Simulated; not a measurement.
# Mn2N6C6Na2, PBE: a self-consistent calculation at fixed positions

Program: an electronic-structure code (development build), plane waves with its own PAW datasets. The cell is disordered. It was generated, and needn't be a real material.

## Input

Lengths are in Å, energies in eV and positions fractional. Keys for the starting density, mixing and convergence are left out.

```yaml
crystal:
  lattice:
    - [6.457868, 2.152808, 0.060326]
    - [-0.127313, 7.433542, -0.781708]
    - [1.064613, -0.487558, 5.551732]
  atoms:
    - { symbol: Mn, position: [0.696079, 0.762693, 0.234498] }
    - { symbol: Mn, position: [0.247737, 0.711761, 0.25642] }
    - { symbol: "N", position: [0.428963, 0.941563, 0.987623] }
    - { symbol: "N", position: [0.465075, 0.737796, 0.633841] }
    - { symbol: "N", position: [0.749025, 0.134062, 0.323018] }
    - { symbol: "N", position: [0.456853, 0.492671, 0.76862] }
    - { symbol: "N", position: [0.445541, 0.186304, 0.239839] }
    - { symbol: "N", position: [0.690632, 0.0157, 0.629559] }
    - { symbol: C, position: [0.619186, 0.422998, 0.151754] }
    - { symbol: C, position: [0.277926, 0.226948, 0.930806] }
    - { symbol: C, position: [0.756193, 0.278172, 0.755655] }
    - { symbol: C, position: [0.74155, 0.757962, 0.761847] }
    - { symbol: C, position: [0.95307, 0.422827, 0.933842] }
    - { symbol: C, position: [0.282649, 0.048159, 0.475453] }
    - { symbol: Na, position: [0.038555, 0.949241, 0.86226] }
    - { symbol: Na, position: [0.011051, 0.40567, 0.417607] }
kpoints:
  mp_grid: { grid: [3, 3, 4], shift: [0.5, 0.0, 0.5] }
magnetization:
  spin_polarized: false
scf:
  occupations: { method: fermi_dirac }
  lower_state_search: "off"
hamiltonian:
  pseudopotentials: { kind: paw }
  xc: pbe
basis:
  ecutwfc: 420
```

## Result

- Free energy: -14523.4349 eV per cell, -907.7147 eV per atom (its zero depends on the PAW datasets)
- Energy extrapolated to zero smearing: -14523.0371 eV per cell
- Valence electrons: 102
- k-points at the start of the run: 18
- Spin: not polarised

Electrons near each atom are the smooth valence density's integral over a sphere (radii in Å: Mn 1.40, N 1.02, C 1.06, Na 1.40). The spheres may overlap, only waves up to 11 Å⁻¹ are summed, and the values aren't ionic charges.

| Atom | Electrons |
|---|---|
| Mn 1 | 13.68 |
| Mn 2 | 13.65 |
| N 3 | 4.21 |
| N 4 | 4.21 |
| N 5 | 4.16 |
| N 6 | 4.14 |
| N 7 | 4.18 |
| N 8 | 4.20 |
| C 9 | 2.97 |
| C 10 | 2.93 |
| C 11 | 3.00 |
| C 12 | 3.01 |
| C 13 | 3.03 |
| C 14 | 2.96 |
| Na 15 | 8.18 |
| Na 16 | 8.20 |

Long-wave Fourier components of the smooth valence density, as its integral over the cell times exp(-iG·r), in electrons:

| h k l | d, Å | Re | Im |
|---|---|---|---|
| 0 1 0 | 6.905 | 4.74 | 15.0 |
| 1 0 0 | 6.324 | -7.85 | 3.34 |
| 1 1 0 | 5.728 | -1.58 | -5.90 |
| 0 0 1 | 5.419 | 1.29 | -14.9 |
| 0 1 -1 | 4.909 | -8.68 | -3.69 |
| 1 0 1 | 4.684 | -3.42 | 1.83 |
| 1 -1 0 | 4.033 | -4.68 | 8.85 |
| 1 1 -1 | 3.938 | 1.09 | -8.34 |
| 1 1 1 | 3.935 | 5.60 | 7.72 |
| 1 -1 1 | 3.820 | 12.6 | 0.51 |
| 0 1 1 | 3.820 | 14.7 | 8.15 |
| 1 0 -1 | 3.713 | 0.38 | -6.10 |
| 1 2 0 | 3.583 | 4.70 | 8.89 |
| 0 2 0 | 3.453 | -11.5 | 5.73 |

This state isn't known to be the ground state.
